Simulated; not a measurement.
# SmBPd3, PBE0: a self-consistent calculation at fixed positions

Program: an electronic-structure code (development build), plane waves with its own PAW datasets. The cell matches entry 1511297 of the Crystallography Open Database, at 1.036 times its volume per atom.

## Input

Lengths are in Å, energies in eV and positions fractional. Keys for the starting density, mixing and convergence are left out.

```yaml
crystal:
  lattice:
    - [4.20543, 0.0, 0.0]
    - [0.0, 4.20543, 0.0]
    - [0.0, 0.0, 4.20543]
  atoms:
    - { symbol: Sm, position: [0.0, 0.0, 0.0] }
    - { symbol: B, position: [0.5, 0.5, 0.5] }
    - { symbol: Pd, position: [0.0, 0.5, 0.5] }
    - { symbol: Pd, position: [0.5, 0.0, 0.5] }
    - { symbol: Pd, position: [0.5, 0.5, 0.0] }
kpoints:
  mp_grid: { grid: [3, 3, 3], shift: [0, 0, 0] }
magnetization:
  spin_polarized: false
scf:
  occupations: { method: fermi_dirac }
hamiltonian:
  pseudopotentials: { kind: paw }
  xc: pbe0
basis:
  ecutwfc: 420
```

## Result

The hybrid ran on the mesh above. Its free energy and density were then corrected to a 4×4×4 mesh, by adding the change that a PBE run showed between the two meshes.

- Free energy: -29322.2164 eV per cell, -5864.4433 eV per atom (its zero depends on the PAW datasets)
- Valence electrons: 73
- Spin: not polarised

Electrons near each atom are the smooth valence density's integral over a sphere (radii in Å: Sm 1.40, B 1.15, Pd 1.40). The spheres may overlap, only waves up to 11 Å⁻¹ are summed, and the values aren't ionic charges.

| Atom | Electrons |
|---|---|
| Sm 1 | 13.90 |
| B 2 | 3.24 |
| Pd 3 | 17.63 |
| Pd 4 | 17.63 |
| Pd 5 | 17.63 |

Long-wave Fourier components of the smooth valence density, as its integral over the cell times exp(-iG·r), in electrons:

| h k l | d, Å | Re | Im |
|---|---|---|---|
| 0 0 1 | 4.205 | -4.91 | 0.00 |
| 0 1 0 | 4.205 | -4.91 | 0.00 |
| 1 0 0 | 4.205 | -4.91 | 0.00 |
| 0 1 1 | 2.974 | -1.63 | 0.00 |
| 0 1 -1 | 2.974 | -1.63 | 0.00 |
| 1 0 1 | 2.974 | -1.63 | 0.00 |
| 1 0 -1 | 2.974 | -1.63 | 0.00 |
| 1 1 0 | 2.974 | -1.63 | 0.00 |
| 1 -1 0 | 2.974 | -1.63 | 0.00 |
| 1 1 1 | 2.428 | 34.7 | 0.00 |
| 1 1 -1 | 2.428 | 34.7 | 0.00 |
| 1 -1 1 | 2.428 | 34.7 | 0.00 |
| 1 -1 -1 | 2.428 | 34.7 | 0.00 |
| 0 0 2 | 2.103 | 30.0 | 0.00 |

This state isn't known to be the ground state.
